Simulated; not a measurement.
# SnCu3Ag, a composed functional: a self-consistent calculation at fixed positions

Program: an electronic-structure code (development build), plane waves with its own PAW datasets. The cell is a known structure type with other elements put in, at an estimated volume. It was generated, and needn't be a real material.

## Input

Lengths are in Å, energies in eV and positions fractional. Keys for the starting density, mixing and convergence are left out.

```yaml
crystal:
  lattice:
    - [5.00540544, 0.0, 0.0]
    - [0.0, 5.00540544, 0.0]
    - [0.0, 0.0, 5.00540544]
  atoms:
    - { symbol: Sn, position: [0.5, 0.5, 0.5] }
    - { symbol: Cu, position: [0.0, 0.5, 0.5] }
    - { symbol: Cu, position: [0.5, 0.0, 0.5] }
    - { symbol: Cu, position: [0.5, 0.5, 0.0] }
    - { symbol: Ag, position: [0.0, 0.0, 0.0] }
kpoints:
  mp_grid: { grid: [4, 4, 4], shift: [0.5, 0.5, 0.5] }
magnetization:
  spin_polarized: false
scf:
  occupations: { method: cold, width: 0.1565 }
  lower_state_search: "off"
hamiltonian:
  pseudopotentials: { kind: paw }
  xc: { exchange: r2scan, correlation: pbesol }
basis:
  ecutwfc: 500
```

## Result

- Free energy: -33563.1869 eV per cell, -6712.6374 eV per atom (its zero depends on the PAW datasets)
- Energy extrapolated to zero smearing: -33563.1846 eV per cell
- Valence electrons: 90
- k-points at the start of the run: 4
- Spin: not polarised

Electrons near each atom are the smooth valence density's integral over a sphere (radii in Å: Sn 1.40, Cu 1.40, Ag 1.40). The spheres may overlap, only waves up to 11 Å⁻¹ are summed, and the values aren't ionic charges.

| Atom | Electrons |
|---|---|
| Sn 1 | 12.53 |
| Cu 2 | 18.29 |
| Cu 3 | 18.29 |
| Cu 4 | 18.29 |
| Ag 5 | 17.76 |

Long-wave Fourier components of the smooth valence density, as its integral over the cell times exp(-iG·r), in electrons:

| h k l | d, Å | Re | Im |
|---|---|---|---|
| 0 0 1 | 5.005 | -12.2 | 0.00 |
| 0 1 0 | 5.005 | -12.2 | 0.00 |
| 1 0 0 | 5.005 | -12.2 | 0.00 |
| 0 1 1 | 3.539 | 7.76 | 0.00 |
| 0 1 -1 | 3.539 | 7.76 | 0.00 |
| 1 0 1 | 3.539 | 7.76 | 0.00 |
| 1 0 -1 | 3.539 | 7.76 | 0.00 |
| 1 1 0 | 3.539 | 7.76 | 0.00 |
| 1 -1 0 | 3.539 | 7.76 | 0.00 |
| 1 1 1 | 2.890 | 47.4 | 0.00 |
| 1 1 -1 | 2.890 | 47.4 | 0.00 |
| 1 -1 1 | 2.890 | 47.4 | 0.00 |
| 1 -1 -1 | 2.890 | 47.4 | 0.00 |
| 0 0 2 | 2.503 | 57.6 | 0.00 |

This state isn't known to be the ground state.
